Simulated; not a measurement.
# Os2C2O6, a composed functional: a self-consistent calculation at fixed positions

Program: an electronic-structure code (development build), plane waves with its own PAW datasets. The cell is a known structure type with other elements put in, at an estimated volume. It was generated, and needn't be a real material.

## Input

Lengths are in Å, energies in eV and positions fractional. Keys for the starting density, mixing and convergence are left out.

```yaml
crystal:
  lattice:
    - [2.19780735, 3.80671107, 0.0]
    - [-2.19780735, 3.80671107, 0.0]
    - [-2.19780735, 1.26890039, 4.2744963]
  atoms:
    - { symbol: Os, position: [0.0, 0.0, 0.0] }
    - { symbol: Os, position: [0.5, 0.0, 0.5] }
    - { symbol: C, position: [0.25, 0.5, 0.75] }
    - { symbol: C, position: [0.75, 0.5, 0.25] }
    - { symbol: O, position: [0.5385, 0.2115, 0.75] }
    - { symbol: O, position: [0.25, 0.7885, 0.75] }
    - { symbol: O, position: [0.9615, 0.5, 0.75] }
    - { symbol: O, position: [0.4615, 0.7885, 0.25] }
    - { symbol: O, position: [0.75, 0.2115, 0.25] }
    - { symbol: O, position: [0.0385, 0.5, 0.25] }
kpoints:
  mp_grid: { grid: [5, 6, 4], shift: [0.5, 0.5, 0.0] }
magnetization:
  spin_polarized: false
scf:
  occupations: { method: fermi_dirac, width: 0.0538 }
  lower_state_search: "off"
hamiltonian:
  pseudopotentials: { kind: paw }
  xc:
    exchange: { pbe: { weight: 1.0, kappa: 0.596, mu: 0.2213 } }
    correlation: lyp
basis:
  ecutwfc: 420
```

## Result

- Free energy: -26616.8997 eV per cell, -2661.6900 eV per atom (its zero depends on the PAW datasets)
- Energy extrapolated to zero smearing: -26616.8976 eV per cell
- Valence electrons: 76
- k-points at the start of the run: 60
- Spin: not polarised

Electrons near each atom are the smooth valence density's integral over a sphere (radii in Å: Os 1.40, C 1.06, O 0.95). The spheres may overlap, only waves up to 11 Å⁻¹ are summed, and the values aren't ionic charges.

| Atom | Electrons |
|---|---|
| Os 1 | 16.57 |
| Os 2 | 16.57 |
| C 3 | 6.33 |
| C 4 | 6.33 |
| O 5 | 6.27 |
| O 6 | 6.27 |
| O 7 | 6.27 |
| O 8 | 6.27 |
| O 9 | 6.27 |
| O 10 | 6.27 |

Long-wave Fourier components of the smooth valence density, as its integral over the cell times exp(-iG·r), in electrons:

| h k l | d, Å | Re | Im |
|---|---|---|---|
| 1 1 1 | 3.273 | 10.4 | 0.00 |
| 0 1 0 | 3.273 | 10.4 | 0.00 |
| 1 0 -1 | 3.273 | 10.4 | 0.00 |
| 1 0 1 | 2.452 | 21.7 | 0.00 |
| 0 1 2 | 2.452 | 21.7 | 0.00 |
| 1 1 -1 | 2.452 | 21.7 | 0.00 |
| 1 2 1 | 2.198 | 5.84 | 0.00 |
| 1 -1 -1 | 2.198 | 5.84 | 0.00 |
| 2 1 0 | 2.198 | 5.84 | 0.00 |
| 0 0 2 | 2.137 | -10.6 | 0.00 |
| 1 2 2 | 1.955 | -14.2 | 0.00 |
| 2 1 1 | 1.955 | 14.2 | 0.00 |
| 1 2 0 | 1.955 | 14.2 | 0.00 |
| 1 -1 0 | 1.955 | -14.2 | 0.00 |

This state isn't known to be the ground state.
